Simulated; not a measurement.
# ScSb, PBE: a self-consistent calculation at fixed positions

Program: an electronic-structure code (development build), plane waves with its own PAW datasets. The cell is a known structure type with other elements put in, then strained and with its atoms displaced. It was generated, and needn't be a real material.

## Input

Lengths are in Å, energies in eV and positions fractional. Keys for the starting density, mixing and convergence are left out.

```yaml
crystal:
  lattice:
    - [-0.030511, 2.883446, 2.931556]
    - [3.049782, -0.067446, 2.968492]
    - [2.961958, 2.832558, 0.020377]
  atoms:
    - { symbol: Sc, position: [0.9618, 0.0107, 0.028164] }
    - { symbol: Sb, position: [0.563753, 0.475182, 0.453421] }
kpoints:
  mp_grid: { grid: [5, 5, 5], shift: [0.0, 0.5, 0.5] }
magnetization:
  spin_polarized: false
scf:
  occupations: { method: fermi_dirac }
  lower_state_search: "off"
hamiltonian:
  pseudopotentials: { kind: paw }
  xc: pbe
basis:
  ecutwfc: 420
```

## Result

- Free energy: -8621.8485 eV per cell, -4310.9243 eV per atom (its zero depends on the PAW datasets)
- Energy extrapolated to zero smearing: -8621.8443 eV per cell
- Valence electrons: 26
- k-points at the start of the run: 63
- Spin: not polarised

Electrons near each atom are the smooth valence density's integral over a sphere (radii in Å: Sc 1.40, Sb 1.40). The spheres may overlap, only waves up to 11 Å⁻¹ are summed, and the values aren't ionic charges.

| Atom | Electrons |
|---|---|
| Sc 1 | 9.53 |
| Sb 2 | 13.35 |

Long-wave Fourier components of the smooth valence density, as the integral over the cell of the density times exp(-iG·r), in electrons:

| h k l | d, Å | Re | Im |
|---|---|---|---|
| 0 1 0 | 3.479 | -2.87 | -2.05 |
| 1 0 0 | 3.422 | -2.35 | 5.57 |
| 1 1 1 | 3.374 | -2.90 | -0.50 |
| 0 0 1 | 3.345 | -2.58 | -4.05 |
| 0 1 1 | 3.019 | 14.2 | 2.35 |
| 1 1 0 | 2.939 | 14.6 | -1.06 |
| 1 0 1 | 2.890 | 14.6 | -0.54 |
| 1 -1 0 | 2.131 | 9.55 | -1.96 |
| 1 2 1 | 2.126 | 10.5 | 0.95 |
| 1 0 -1 | 2.086 | 8.70 | -2.15 |
| 0 1 -1 | 2.066 | 10.2 | -0.35 |
| 2 1 1 | 2.055 | 9.76 | -1.08 |
| 1 1 2 | 2.047 | 9.79 | 1.23 |
| 0 2 1 | 1.840 | -0.80 | -4.04 |

This state isn't known to be the ground state.
